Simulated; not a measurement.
# S4GeHgCu2, a composed functional: a self-consistent calculation at fixed positions

Program: an electronic-structure code (development build), plane waves with its own PAW datasets. The cell is strained, with displaced atoms. It was generated, and needn't be a real material.

## Input

Lengths are in Å, energies in eV and positions fractional. Keys for the starting density, mixing and convergence are left out.

```yaml
crystal:
  lattice:
    - [-0.012025, 5.598158, 0.041266]
    - [5.600279, -0.012025, 0.008799]
    - [2.785675, 2.753427, -5.333731]
  atoms:
    - { symbol: S, position: [0.457517, 0.420855, 0.70651] }
    - { symbol: S, position: [0.572084, 0.106126, 0.308809] }
    - { symbol: S, position: [0.864162, 0.87131, 0.736701] }
    - { symbol: S, position: [0.160867, 0.594266, 0.256686] }
    - { symbol: Ge, position: [0.478155, 0.462191, 0.032918] }
    - { symbol: Hg, position: [0.03702, 0.024255, 0.955293] }
    - { symbol: Cu, position: [0.743751, 0.2774, 0.472149] }
    - { symbol: Cu, position: [0.249389, 0.763574, 0.483791] }
kpoints:
  mp_grid: { grid: [4, 4, 4], shift: [0.5, 0.0, 0.5] }
magnetization:
  spin_polarized: false
scf:
  occupations: { method: cold, width: 0.0929 }
  lower_state_search: "off"
hamiltonian:
  pseudopotentials: { kind: paw }
  xc: { exchange: { rpw86: 0.39, slater: 0.61 }, correlation: lda }
basis:
  ecutwfc: 420
```

## Result

- Free energy: -34768.7992 eV per cell, -4346.0999 eV per atom (its zero depends on the PAW datasets)
- Energy extrapolated to zero smearing: -34768.7992 eV per cell
- Valence electrons: 96
- k-points at the start of the run: 32
- Spin: not polarised

Electrons near each atom are the smooth valence density's integral over a sphere (radii in Å: S 1.32, Ge 1.40, Hg 1.40, Cu 1.40). The spheres may overlap, only waves up to 11 Å⁻¹ are summed, and the values aren't ionic charges.

| Atom | Electrons |
|---|---|
| S 1 | 5.41 |
| S 2 | 5.48 |
| S 3 | 5.32 |
| S 4 | 5.46 |
| Ge 5 | 13.11 |
| Hg 6 | 18.54 |
| Cu 7 | 18.83 |
| Cu 8 | 18.72 |

Long-wave Fourier components of the smooth valence density, as its integral over the cell times exp(-iG·r), in electrons:

| h k l | d, Å | Re | Im |
|---|---|---|---|
| 0 0 1 | 5.358 | -9.61 | -2.38 |
| 1 0 0 | 4.992 | 0.80 | -5.07 |
| 0 1 0 | 4.970 | 2.41 | -4.25 |
| 0 1 1 | 4.957 | 3.27 | 2.71 |
| 1 0 1 | 4.932 | 4.65 | 1.60 |
| 1 -1 0 | 3.968 | -5.80 | -7.07 |
| 1 1 1 | 3.950 | -6.05 | 0.53 |
| 1 -1 -1 | 3.201 | 51.0 | -13.8 |
| 1 1 0 | 3.199 | 51.8 | 5.93 |
| 1 -1 1 | 3.176 | 51.9 | 19.2 |
| 1 1 2 | 3.161 | 50.8 | -4.18 |
| 1 0 -1 | 3.032 | 5.20 | -9.74 |
| 0 1 -1 | 3.016 | 5.52 | -9.11 |
| 0 1 2 | 3.007 | 4.43 | 7.84 |

This state isn't known to be the ground state.
